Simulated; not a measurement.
# In8Ni2La2, PBE: a self-consistent calculation at fixed positions

Program: an electronic-structure code (development build), plane waves with its own PAW datasets. The cell matches entry 1536387 of the Crystallography Open Database, at 0.973 times its volume per atom.

## Input

Lengths are in Å, energies in eV and positions fractional. Keys for the starting density, mixing and convergence are left out.

```yaml
crystal:
  lattice:
    - [4.440841, 0.0, 0.0]
    - [2.220421, -8.369926, 0.0]
    - [0.0, 0.0, -7.154689]
  atoms:
    - { symbol: In, position: [0.5, 0.0, 0.0] }
    - { symbol: In, position: [0.5, 0.0, 0.5] }
    - { symbol: Ni, position: [0.77329, 0.45342, 0.75] }
    - { symbol: Ni, position: [0.22671, 0.54658, 0.25] }
    - { symbol: In, position: [0.31135, 0.3773, 0.9506] }
    - { symbol: In, position: [0.68865, 0.6227, 0.4506] }
    - { symbol: In, position: [0.68865, 0.6227, 0.0494] }
    - { symbol: In, position: [0.31135, 0.3773, 0.5494] }
    - { symbol: La, position: [0.11786, 0.76428, 0.75] }
    - { symbol: La, position: [0.88214, 0.23572, 0.25] }
    - { symbol: In, position: [0.92409, 0.15182, 0.75] }
    - { symbol: In, position: [0.07591, 0.84818, 0.25] }
kpoints:
  mp_grid: { grid: [4, 2, 3], shift: [0.0, 0.0, 0.5] }
magnetization:
  spin_polarized: false
scf:
  occupations: { method: fermi_dirac }
  lower_state_search: "off"
hamiltonian:
  pseudopotentials: { kind: paw }
  xc: pbe
basis:
  ecutwfc: 420
```

## Result

- Free energy: -68967.1332 eV per cell, -5747.2611 eV per atom (its zero depends on the PAW datasets)
- Energy extrapolated to zero smearing: -68967.0595 eV per cell
- Valence electrons: 162
- k-points at the start of the run: 12
- Spin: not polarised

Electrons near each atom are the smooth valence density's integral over a sphere (radii in Å: In 1.40, Ni 1.38, La 1.40). The spheres may overlap, only waves up to 11 Å⁻¹ are summed, and the values aren't ionic charges.

| Atom | Electrons |
|---|---|
| In 1 | 11.49 |
| In 2 | 11.49 |
| Ni 3 | 17.75 |
| Ni 4 | 17.75 |
| In 5 | 11.63 |
| In 6 | 11.63 |
| In 7 | 11.63 |
| In 8 | 11.63 |
| La 9 | 8.23 |
| La 10 | 8.23 |
| In 11 | 11.57 |
| In 12 | 11.57 |

Long-wave Fourier components of the smooth valence density, as its integral over the cell times exp(-iG·r), in electrons:

| h k l | d, Å | Re | Im |
|---|---|---|---|
| 0 1 0 | 8.370 | -28.0 | 0.00 |
| 0 1 1 | 5.439 | 20.7 | 0.00 |
| 0 1 -1 | 5.439 | -20.7 | 0.00 |
| 1 0 0 | 4.292 | -2.79 | 0.00 |
| 1 1 0 | 4.292 | -2.80 | 0.00 |
| 0 2 0 | 4.185 | 27.5 | 0.00 |
| 1 0 1 | 3.681 | -20.4 | 0.00 |
| 1 0 -1 | 3.681 | 20.4 | 0.00 |
| 1 1 1 | 3.681 | 20.4 | 0.00 |
| 1 1 -1 | 3.681 | -20.4 | 0.00 |
| 0 2 1 | 3.612 | -12.4 | 0.00 |
| 0 2 -1 | 3.612 | 12.4 | 0.00 |
| 0 0 2 | 3.577 | -11.6 | 0.00 |
| 1 -1 0 | 3.475 | -1.76 | 0.00 |

This state isn't known to be the ground state.
